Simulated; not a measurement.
# YSi2Pt2, a composed functional with spin-orbit coupling: a self-consistent calculation at fixed positions

Program: an electronic-structure code (development build), plane waves with its own PAW datasets. The cell matches entry 1538208 of the Crystallography Open Database, at 1.032 times its volume per atom.

## Input

Lengths are in Å, energies in eV and positions fractional. Keys for the starting density, mixing and convergence are left out.

```yaml
crystal:
  lattice:
    - [0.0, 4.204463, 0.0]
    - [4.204463, 0.0, 0.0]
    - [2.102231, 2.102231, -4.958469]
  atoms:
    - { symbol: "Y", position: [0.0, 0.0, 0.0] }
    - { symbol: Si, position: [0.375, 0.375, 0.25] }
    - { symbol: Si, position: [0.625, 0.625, 0.75] }
    - { symbol: Pt, position: [0.75, 0.25, 0.5] }
    - { symbol: Pt, position: [0.25, 0.75, 0.5] }
kpoints:
  mp_grid: { grid: [3, 3, 2], shift: [0, 0, 0] }
magnetization:
  noncollinear: true
  spin_orbit: true
scf:
  occupations: { method: fermi_dirac, width: 0.1271 }
hamiltonian:
  pseudopotentials: { kind: paw_fr }
  xc:
    exchange: hjs_pbesol
    correlation: pbesol
    exx: { coeff: 0.216, omega: 0.23 }
basis:
  ecutwfc: 420
```

## Result

The hybrid ran on the mesh above. Its free energy and density were then corrected to a 5×5×4 mesh, by adding the change that a PBEsol run showed between the two meshes.

- Free energy: -29927.9340 eV per cell, -5985.5868 eV per atom (its zero depends on the PAW datasets)
- Valence electrons: 55
- k-points at the start of the run: 8
- Spin: spinor wavefunctions, with every site's spin moment under 0.01 μB

Electrons near each atom are the smooth valence density's integral over a sphere (radii in Å: Y 1.40, Si 1.40, Pt 1.40). The spheres may overlap, only waves up to 11 Å⁻¹ are summed, and the values aren't ionic charges.

| Atom | Electrons |
|---|---|
| Y 1 | 8.76 |
| Si 2 | 3.78 |
| Si 3 | 3.78 |
| Pt 4 | 17.28 |
| Pt 5 | 17.28 |

Long-wave Fourier components of the smooth valence density, as its integral over the cell times exp(-iG·r), in electrons:

| h k l | d, Å | Re | Im |
|---|---|---|---|
| 0 0 1 | 4.958 | -21.6 | 0.00 |
| 0 1 0 | 3.871 | 4.06 | 0.00 |
| 0 1 1 | 3.871 | 4.06 | 0.00 |
| 1 0 0 | 3.871 | 4.06 | 0.00 |
| 1 0 1 | 3.871 | 4.06 | 0.00 |
| 1 -1 0 | 2.973 | -14.5 | 0.00 |
| 1 1 1 | 2.973 | -14.5 | 0.00 |
| 0 1 2 | 2.599 | 5.17 | 0.00 |
| 0 1 -1 | 2.599 | 5.16 | 0.00 |
| 1 0 2 | 2.599 | 5.17 | 0.00 |
| 1 0 -1 | 2.599 | 5.16 | 0.00 |
| 1 1 0 | 2.550 | 22.4 | 0.00 |
| 1 -1 1 | 2.550 | 22.4 | 0.00 |
| 1 -1 -1 | 2.550 | 22.4 | 0.00 |

This state isn't known to be the ground state.
